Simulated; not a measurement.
# Al2Nd2, PBE +U: a self-consistent calculation at fixed positions

Program: an electronic-structure code (development build), plane waves with its own PAW datasets. The cell matches entry 9008801 of the Crystallography Open Database, at 0.984 times its volume per atom.

## Input

Lengths are in Å, energies in eV and positions fractional. Keys for the starting density, mixing and convergence are left out.

```yaml
crystal:
  lattice:
    - [3.70946609, 3.70946609, 0.0]
    - [0.0, 3.70946609, 3.70946609]
    - [3.70946609, 0.0, 3.70946609]
  atoms:
    - { symbol: Al, position: [0.0, 0.0, 0.0] }
    - { symbol: Al, position: [0.5, 0.5, 0.5] }
    - { symbol: Nd, position: [0.25, 0.25, 0.25], spin: 3.0 }
    - { symbol: Nd, position: [0.75, 0.75, 0.75], spin: 3.0 }
kpoints:
  mp_grid: { grid: [4, 4, 4], shift: [0.0, 0.0, 0.0] }
magnetization:
  spin_polarized: true
scf:
  occupations: { method: gaussian, width: 0.1245 }
  lower_state_search: full
hamiltonian:
  pseudopotentials: { kind: paw }
  xc: pbe
  hubbard:
    projectors: all-electron-ortho-atomic
    sites: [{ species: Nd, l: f, u_eff: 5.63 }]
basis:
  ecutwfc: 420
```

## Result

- Free energy: -15736.9406 eV per cell, -3934.2351 eV per atom (its zero depends on the PAW datasets)
- Energy extrapolated to zero smearing: -15736.9363 eV per cell
- Valence electrons: 34
- k-points at the start of the run: 36 (the crystal's symmetry wasn't imposed)
- Spin: collinear
- Total spin moment of the cell: about 0.0 μB

Electrons near each atom are the smooth valence density's integral over a sphere (radii in Å: Al 1.40, Nd 1.40). The spheres may overlap, only waves up to 11 Å⁻¹ are summed, and the values aren't ionic charges. The spin moments are the program's own, from other spheres that don't overlap.

| Atom | Electrons | Spin moment, μB |
|---|---|---|
| Al 1 | 1.95 | 0.00 |
| Al 2 | 1.95 | 0.00 |
| Nd 3 | 11.50 | -3.06 |
| Nd 4 | 11.50 | 3.06 |

Long-wave Fourier components of the smooth valence density, as its integral over the cell times exp(-iG·r), in electrons:

| h k l | d, Å | Re | Im |
|---|---|---|---|
| 0 1 1 | 3.709 | -14.3 | 0.00 |
| 1 0 1 | 3.709 | -14.3 | 0.00 |
| 1 1 0 | 3.709 | -14.3 | 0.00 |
| 0 1 -1 | 2.623 | 11.0 | 0.00 |
| 1 0 -1 | 2.623 | 11.0 | 0.00 |
| 1 1 2 | 2.623 | 11.0 | 0.00 |
| 1 2 1 | 2.623 | 11.0 | 0.00 |
| 1 -1 0 | 2.623 | 11.0 | 0.00 |
| 2 1 1 | 2.623 | 11.0 | 0.00 |
| 0 0 2 | 2.142 | -7.76 | 0.00 |
| 0 2 0 | 2.142 | -7.78 | 0.00 |
| 2 0 0 | 2.142 | -7.76 | 0.00 |
| 2 2 2 | 2.142 | -7.76 | 0.00 |
| 0 2 2 | 1.855 | 4.92 | 0.00 |

This state isn't known to be the ground state. An open f shell has many self-consistent states, and a run often ends in a higher one.
